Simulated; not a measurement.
# NRe3, r2SCAN: a self-consistent calculation at fixed positions

Program: an electronic-structure code (development build), plane waves with its own PAW datasets. The system is an isolated atom, molecule or cluster in a periodic box.

## Input

Lengths are in Å, energies in eV and positions fractional. Keys for the starting density, mixing and convergence are left out.

```yaml
crystal:
  lattice:
    - [11.469016, 0.0, 0.0]
    - [0.0, 11.469016, 0.0]
    - [0.0, 0.0, 11.469016]
  atoms:
    - { symbol: "N", position: [0.5, 0.5, 0.5] }
    - { symbol: Re, position: [0.340250272, 0.512082613, 0.409633804] }
    - { symbol: Re, position: [0.658395667, 0.512082613, 0.409633804] }
    - { symbol: Re, position: [0.578897053, 0.61374748, 0.611659728] }
kpoints:
  mp_grid: { grid: [1, 1, 1], shift: [0.0, 0.0, 0.0] }
magnetization:
  spin_polarized: false
scf:
  occupations: { method: cold, width: 0.0303 }
  lower_state_search: "off"
hamiltonian:
  pseudopotentials: { kind: paw }
  xc: r2scan
basis:
  ecutwfc: 500
```

## Result

- Free energy: -33002.6897 eV per cell, -8250.6724 eV per atom (its zero depends on the PAW datasets)
- Energy extrapolated to zero smearing: -33002.6897 eV per cell
- Valence electrons: 50
- k-points at the start of the run: 1
- Spin: not polarised

Electrons near each atom are the smooth valence density's integral over a sphere (radii in Å: N 1.02, Re 1.40). The spheres may overlap, only waves up to 11 Å⁻¹ are summed, and the values aren't ionic charges.

| Atom | Electrons |
|---|---|
| N 1 | 4.73 |
| Re 2 | 13.05 |
| Re 3 | 13.18 |
| Re 4 | 13.23 |

Long-wave Fourier components of the smooth valence density, as its integral over the cell times exp(-iG·r), in electrons:

| h k l | d, Å | Re | Im |
|---|---|---|---|
| 0 0 1 | 11.469 | -40.1 | -6.10 |
| 0 1 0 | 11.469 | -44.1 | 11.4 |
| 1 0 0 | 11.469 | -33.0 | 6.60 |
| 0 1 1 | 8.110 | 31.1 | -0.86 |
| 0 1 -1 | 8.110 | 40.0 | -16.3 |
| 1 0 1 | 8.110 | 22.2 | -4.51 |
| 1 0 -1 | 8.110 | 30.8 | -5.37 |
| 1 1 0 | 8.110 | 24.4 | -13.6 |
| 1 -1 0 | 8.110 | 32.9 | 4.10 |
| 1 1 1 | 6.622 | -12.8 | 5.73 |
| 1 1 -1 | 6.622 | -27.2 | 14.7 |
| 1 -1 1 | 6.622 | -27.2 | -2.74 |
| 1 -1 -1 | 6.622 | -25.4 | -3.43 |
| 0 0 2 | 5.734 | 17.6 | 10.1 |

This state isn't known to be the ground state.
